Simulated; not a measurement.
# Au2S8Cu2, r2SCAN: a self-consistent calculation at fixed positions

Program: an electronic-structure code (development build), plane waves with its own PAW datasets. The cell is a known structure type with other elements put in, then strained and with its atoms displaced. It was generated, and needn't be a real material.

## Input

Lengths are in Å, energies in eV and positions fractional. Keys for the starting density, mixing and convergence are left out.

```yaml
crystal:
  lattice:
    - [4.149254, -0.007088, -0.104001]
    - [-0.012225, 7.014892, -0.328495]
    - [-0.646795, -0.35588, 7.844807]
  atoms:
    - { symbol: Au, position: [0.445405, 0.01035, 0.99691] }
    - { symbol: Au, position: [0.522586, 0.496195, 0.989256] }
    - { symbol: S, position: [0.05955, 0.258755, 0.653489] }
    - { symbol: S, position: [0.86387, 0.775423, 0.361969] }
    - { symbol: S, position: [0.43656, 0.993439, 0.682311] }
    - { symbol: S, position: [0.600174, 0.493793, 0.308415] }
    - { symbol: S, position: [0.589747, 0.985227, 0.349476] }
    - { symbol: S, position: [0.421639, 0.505478, 0.689885] }
    - { symbol: Cu, position: [0.016191, 0.296564, 0.34571] }
    - { symbol: Cu, position: [0.084888, 0.76461, 0.674445] }
    - { symbol: S, position: [0.172755, 0.250605, 0.05019] }
    - { symbol: S, position: [0.802501, 0.753786, 0.903733] }
kpoints:
  mp_grid: { grid: [4, 3, 3], shift: [0.5, 0.0, 0.0] }
magnetization:
  spin_polarized: false
scf:
  occupations: { method: gaussian, width: 0.125 }
  lower_state_search: "off"
hamiltonian:
  pseudopotentials: { kind: paw }
  xc: r2scan
basis:
  ecutwfc: 500
```

## Result

- Free energy: -46834.1177 eV per cell, -3902.8431 eV per atom (its zero depends on the PAW datasets)
- Energy extrapolated to zero smearing: -46834.1121 eV per cell
- Valence electrons: 124
- k-points at the start of the run: 18
- Spin: not polarised

Electrons near each atom are the smooth valence density's integral over a sphere (radii in Å: Au 1.40, S 1.32, Cu 1.40). The spheres may overlap, only waves up to 11 Å⁻¹ are summed, and the values aren't ionic charges.

| Atom | Electrons |
|---|---|
| Au 1 | 18.13 |
| Au 2 | 18.01 |
| S 3 | 5.15 |
| S 4 | 5.68 |
| S 5 | 5.27 |
| S 6 | 5.34 |
| S 7 | 5.57 |
| S 8 | 5.34 |
| Cu 9 | 18.43 |
| Cu 10 | 18.79 |
| S 11 | 5.74 |
| S 12 | 5.45 |

Long-wave Fourier components of the smooth valence density, as its integral over the cell times exp(-iG·r), in electrons:

| h k l | d, Å | Re | Im |
|---|---|---|---|
| 0 0 1 | 7.801 | 10.4 | 4.85 |
| 0 1 0 | 6.993 | -2.95 | -0.27 |
| 0 1 -1 | 5.464 | 26.6 | -5.75 |
| 0 1 1 | 4.983 | -24.9 | 3.41 |
| 1 0 0 | 4.127 | -1.65 | -10.1 |
| 0 0 2 | 3.900 | 6.41 | 6.48 |
| 1 0 -1 | 3.821 | -49.7 | 1.76 |
| 1 -1 0 | 3.573 | 0.69 | -3.87 |
| 0 1 -2 | 3.549 | -13.0 | -0.73 |
| 1 1 0 | 3.535 | -5.81 | -8.06 |
| 0 2 0 | 3.496 | -2.04 | 12.8 |
| 1 0 1 | 3.495 | -24.5 | -1.51 |
| 1 1 -1 | 3.402 | 17.4 | -16.2 |
| 1 -1 -1 | 3.307 | -12.6 | -6.23 |

This state isn't known to be the ground state.
